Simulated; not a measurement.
# Ge2Nd2Co2, r2SCAN: a self-consistent calculation at fixed positions

Program: an electronic-structure code (development build), plane waves with its own PAW datasets. The cell is strained, with displaced atoms. It was generated, and needn't be a real material.

## Input

Lengths are in Å, energies in eV and positions fractional. Keys for the starting density, mixing and convergence are left out.

```yaml
crystal:
  lattice:
    - [4.077427, -0.011973, 0.009061]
    - [-0.011973, 4.075316, -0.019818]
    - [0.01485, -0.03248, 6.676229]
  atoms:
    - { symbol: Ge, position: [0.973444, 0.452219, 0.83298] }
    - { symbol: Ge, position: [0.492338, 0.005037, 0.189077] }
    - { symbol: Nd, position: [0.932625, 0.517321, 0.312313], spin: 3.0 }
    - { symbol: Nd, position: [0.482659, 0.991602, 0.644603], spin: 3.0 }
    - { symbol: Co, position: [0.994138, 0.973126, 0.036776], spin: 3.0 }
    - { symbol: Co, position: [0.55636, 0.518402, 0.982998], spin: 3.0 }
kpoints:
  mp_grid: { grid: [5, 5, 3], shift: [0.5, 0.5, 0.5] }
magnetization:
  spin_polarized: true
scf:
  occupations: { method: gaussian, width: 0.0437 }
hamiltonian:
  pseudopotentials: { kind: paw }
  xc: r2scan
basis:
  ecutwfc: 500
```

## Result

- Free energy: -33560.9950 eV per cell, -5593.4992 eV per atom (its zero depends on the PAW datasets)
- Energy extrapolated to zero smearing: -33560.9928 eV per cell
- Valence electrons: 90
- k-points at the start of the run: 38
- Spin: collinear
- Total spin moment of the cell: about 8.9 μB

Electrons near each atom are the smooth valence density's integral over a sphere (radii in Å: Ge 1.40, Nd 1.40, Co 1.39). The spheres may overlap, only waves up to 11 Å⁻¹ are summed, and the values aren't ionic charges. The spin moments are the program's own, from other spheres that don't overlap.

| Atom | Electrons | Spin moment, μB |
|---|---|---|
| Ge 1 | 13.67 | -0.02 |
| Ge 2 | 13.51 | -0.02 |
| Nd 3 | 11.74 | 3.08 |
| Nd 4 | 11.57 | 3.34 |
| Co 5 | 17.08 | 0.85 |
| Co 6 | 17.30 | 0.79 |

Long-wave Fourier components of the smooth valence density, as its integral over the cell times exp(-iG·r), in electrons:

| h k l | d, Å | Re | Im |
|---|---|---|---|
| 0 0 1 | 6.676 | 30.9 | -4.36 |
| 1 0 0 | 4.077 | 0.01 | 9.60 |
| 0 1 0 | 4.075 | 0.41 | 1.81 |
| 0 1 -1 | 3.493 | -6.55 | 11.4 |
| 1 0 1 | 3.486 | 5.13 | 6.85 |
| 1 0 -1 | 3.473 | 2.56 | 3.53 |
| 0 1 1 | 3.463 | -0.07 | -8.25 |
| 0 0 2 | 3.338 | 5.00 | -3.29 |
| 1 -1 0 | 2.891 | -6.12 | -7.58 |
| 1 1 0 | 2.874 | -6.79 | -10.4 |
| 1 -1 1 | 2.663 | 16.2 | -3.63 |
| 1 1 -1 | 2.643 | 16.0 | -4.32 |
| 1 -1 -1 | 2.643 | 24.3 | -2.00 |
| 1 1 1 | 2.636 | 23.2 | -3.51 |

A later search on this cell and these settings reached a state 4.5 meV per atom lower, so the state above isn't the ground state. An open f shell has many self-consistent states, and a run often ends in a higher one.
